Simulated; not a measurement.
# Bi8InMo6, PBE: a self-consistent calculation at fixed positions

Program: an electronic-structure code (development build), plane waves with its own PAW datasets. The cell is a known structure type with other elements put in, at an estimated volume. It was generated, and needn't be a real material.

## Input

Lengths are in Å, energies in eV and positions fractional. Keys for the starting density, mixing and convergence are left out.

```yaml
crystal:
  lattice:
    - [7.193279, 0.0, 0.0]
    - [0.134204, 7.192028, 0.0]
    - [0.134204, 0.131723, 7.19082]
  atoms:
    - { symbol: Bi, position: [0.2447, 0.2447, 0.2447] }
    - { symbol: Bi, position: [0.7553, 0.7553, 0.7553] }
    - { symbol: In, position: [0.0, 0.0, 0.0] }
    - { symbol: Bi, position: [0.3822, 0.1251, 0.7436] }
    - { symbol: Bi, position: [0.7436, 0.3822, 0.1251] }
    - { symbol: Bi, position: [0.1251, 0.7436, 0.3822] }
    - { symbol: Bi, position: [0.6178, 0.8749, 0.2564] }
    - { symbol: Bi, position: [0.2564, 0.6178, 0.8749] }
    - { symbol: Bi, position: [0.8749, 0.2564, 0.6178] }
    - { symbol: Mo, position: [0.22863, 0.41817, 0.56278] }
    - { symbol: Mo, position: [0.56278, 0.22863, 0.41817] }
    - { symbol: Mo, position: [0.41817, 0.56278, 0.22863] }
    - { symbol: Mo, position: [0.77137, 0.58183, 0.43722] }
    - { symbol: Mo, position: [0.43722, 0.77137, 0.58183] }
    - { symbol: Mo, position: [0.58183, 0.43722, 0.77137] }
kpoints:
  mp_grid: { grid: [3, 3, 3], shift: [0.0, 0.0, 0.0] }
magnetization:
  spin_polarized: false
scf:
  occupations: { method: fermi_dirac, width: 0.075 }
  lower_state_search: "off"
hamiltonian:
  pseudopotentials: { kind: paw }
  xc: pbe
basis:
  ecutwfc: 420
```

## Result

- Free energy: -134497.4522 eV per cell, -8966.4968 eV per atom (its zero depends on the PAW datasets)
- Energy extrapolated to zero smearing: -134497.3199 eV per cell
- Valence electrons: 217
- k-points at the start of the run: 6
- Spin: not polarised

Electrons near each atom are the smooth valence density's integral over a sphere (radii in Å: Bi 1.40, In 1.40, Mo 1.40). The spheres may overlap, only waves up to 11 Å⁻¹ are summed, and the values aren't ionic charges.

| Atom | Electrons |
|---|---|
| Bi 1 | 13.11 |
| Bi 2 | 13.11 |
| In 3 | 11.33 |
| Bi 4 | 13.06 |
| Bi 5 | 13.06 |
| Bi 6 | 13.06 |
| Bi 7 | 13.06 |
| Bi 8 | 13.06 |
| Bi 9 | 13.06 |
| Mo 10 | 12.83 |
| Mo 11 | 12.83 |
| Mo 12 | 12.83 |
| Mo 13 | 12.83 |
| Mo 14 | 12.83 |
| Mo 15 | 12.83 |

Long-wave Fourier components of the smooth valence density, as its integral over the cell times exp(-iG·r), in electrons:

| h k l | d, Å | Re | Im |
|---|---|---|---|
| 1 0 0 | 7.191 | -31.0 | 0.00 |
| 0 0 1 | 7.191 | -31.0 | 0.00 |
| 0 1 0 | 7.191 | -31.0 | 0.00 |
| 0 1 1 | 5.132 | 10.6 | 0.00 |
| 1 0 1 | 5.132 | 10.6 | 0.00 |
| 1 1 0 | 5.132 | 10.6 | 0.00 |
| 1 0 -1 | 5.039 | 11.3 | 0.00 |
| 1 -1 0 | 5.039 | 11.3 | 0.00 |
| 0 1 -1 | 5.039 | 11.3 | 0.00 |
| 1 1 1 | 4.230 | 22.3 | 0.00 |
| 1 1 -1 | 4.127 | 15.4 | 0.00 |
| 1 -1 1 | 4.127 | 15.4 | 0.00 |
| 1 -1 -1 | 4.127 | 15.4 | 0.00 |
| 2 0 0 | 3.595 | -22.4 | 0.00 |

This state isn't known to be the ground state.
